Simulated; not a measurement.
# Pa2O4, r2SCAN with spin-orbit coupling: a self-consistent calculation at fixed positions

Program: an electronic-structure code (development build), plane waves with its own PAW datasets. The cell is strained, with displaced atoms. It was generated, and needn't be a real material.

## Input

Lengths are in Å, energies in eV and positions fractional. Keys for the starting density, mixing and convergence are left out.

```yaml
crystal:
  lattice:
    - [-2.815582, -0.100577, 2.721463]
    - [2.921549, -0.073535, 2.82743]
    - [0.027042, 5.328373, -0.174112]
  atoms:
    - { symbol: Pa, position: [0.981562, 0.996889, 0.005004] }
    - { symbol: Pa, position: [0.496477, 0.489211, 0.503063] }
    - { symbol: O, position: [0.002611, 0.506358, 0.23464] }
    - { symbol: O, position: [0.484575, 0.991893, 0.744656] }
    - { symbol: O, position: [0.981965, 0.504424, 0.746983] }
    - { symbol: O, position: [0.485247, 0.976575, 0.250542] }
kpoints:
  mp_grid: { grid: [5, 5, 4], shift: [0.5, 0.5, 0.0] }
magnetization:
  noncollinear: true
  spin_orbit: true
scf:
  occupations: { method: fermi_dirac }
hamiltonian:
  pseudopotentials: { kind: paw_fr }
  xc: r2scan
basis:
  ecutwfc: 500
```

## Result

- Free energy: -29540.7923 eV per cell, -4923.4654 eV per atom (its zero depends on the PAW datasets)
- Energy extrapolated to zero smearing: -29540.6969 eV per cell
- Valence electrons: 50
- k-points at the start of the run: 51
- Spin: spinor wavefunctions, with every site's spin moment under 0.01 μB

Electrons near each atom are the smooth valence density's integral over a sphere (radii in Å: Pa 1.40, O 0.95). The spheres may overlap, only waves up to 11 Å⁻¹ are summed, and the values aren't ionic charges.

| Atom | Electrons |
|---|---|
| Pa 1 | 9.69 |
| Pa 2 | 9.68 |
| O 3 | 5.77 |
| O 4 | 5.76 |
| O 5 | 5.77 |
| O 6 | 5.77 |

Long-wave Fourier components of the smooth valence density, as the integral over the cell of the density times exp(-iG·r), in electrons:

| h k l | d, Å | Re | Im |
|---|---|---|---|
| 0 0 1 | 5.320 | 0.22 | -0.09 |
| 0 1 0 | 4.061 | -0.03 | 1.03 |
| 1 0 0 | 3.909 | -0.03 | 0.17 |
| 0 1 -1 | 3.290 | 9.93 | 0.75 |
| 1 0 -1 | 3.234 | 11.8 | 1.02 |
| 0 1 1 | 3.169 | 10.4 | 0.22 |
| 1 0 1 | 3.073 | 9.80 | 0.42 |
| 1 -1 0 | 2.867 | -8.93 | -0.47 |
| 1 1 0 | 2.769 | -8.89 | -0.86 |
| 0 0 2 | 2.660 | -9.01 | -1.61 |
| 1 -1 -1 | 2.536 | -1.07 | 0.53 |
| 1 1 -1 | 2.523 | -0.40 | 0.32 |
| 1 -1 1 | 2.512 | 0.71 | 0.48 |
| 1 1 1 | 2.394 | 0.03 | 0.07 |

This state isn't known to be the ground state.
